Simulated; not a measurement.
# Pd2V, PBE: a self-consistent calculation at fixed positions

Program: an electronic-structure code (development build), plane waves with its own PAW datasets. The cell is a known structure type with other elements put in, then strained and with its atoms displaced. It was generated, and needn't be a real material.

## Input

Lengths are in Å, energies in eV and positions fractional. Keys for the starting density, mixing and convergence are left out.

```yaml
crystal:
  lattice:
    - [-0.042998, -0.070412, 3.673099]
    - [2.837921, -0.072628, -0.032855]
    - [1.335166, 4.108054, -1.930979]
  atoms:
    - { symbol: Pd, position: [0.35045, 0.667029, 0.665935] }
    - { symbol: Pd, position: [0.673345, 0.335183, 0.328278] }
    - { symbol: V, position: [0.951592, 0.995368, 0.00014] }
kpoints:
  mp_grid: { grid: [5, 7, 5], shift: [0.5, 0.0, 0.5] }
magnetization:
  spin_polarized: false
scf:
  occupations: { method: fermi_dirac }
  lower_state_search: "off"
hamiltonian:
  pseudopotentials: { kind: paw }
  xc: pbe
basis:
  ecutwfc: 420
```

## Result

- Free energy: -16858.7046 eV per cell, -5619.5682 eV per atom (its zero depends on the PAW datasets)
- Energy extrapolated to zero smearing: -16858.6605 eV per cell
- Valence electrons: 49
- k-points at the start of the run: 88
- Spin: not polarised

Electrons near each atom are the smooth valence density's integral over a sphere (radii in Å: Pd 1.40, V 1.40). The spheres may overlap, only waves up to 11 Å⁻¹ are summed, and the values aren't ionic charges.

| Atom | Electrons |
|---|---|
| Pd 1 | 17.56 |
| Pd 2 | 17.54 |
| V 3 | 12.28 |

Long-wave Fourier components of the smooth valence density, as the integral over the cell of the density times exp(-iG·r), in electrons:

| h k l | d, Å | Re | Im |
|---|---|---|---|
| 0 0 1 | 4.103 | -3.75 | -0.26 |
| 1 0 -1 | 3.400 | -3.64 | 3.88 |
| 1 0 0 | 3.303 | -4.71 | 3.67 |
| 0 1 0 | 2.723 | -3.12 | 0.30 |
| 0 1 1 | 2.637 | -3.09 | 0.09 |
| 1 -1 -1 | 2.271 | 23.7 | 0.26 |
| 1 0 -2 | 2.235 | 23.2 | 0.02 |
| 1 1 0 | 2.217 | 22.9 | 0.68 |
| 1 0 1 | 2.153 | 22.2 | 0.91 |
| 0 0 2 | 2.051 | -2.24 | -0.31 |
| 0 1 -1 | 2.021 | 20.7 | -0.20 |
| 1 1 -1 | 2.005 | -2.19 | 2.63 |
| 1 -1 0 | 2.002 | -1.42 | 2.01 |
| 1 -1 -2 | 1.972 | -1.94 | 2.29 |

This state isn't known to be the ground state.
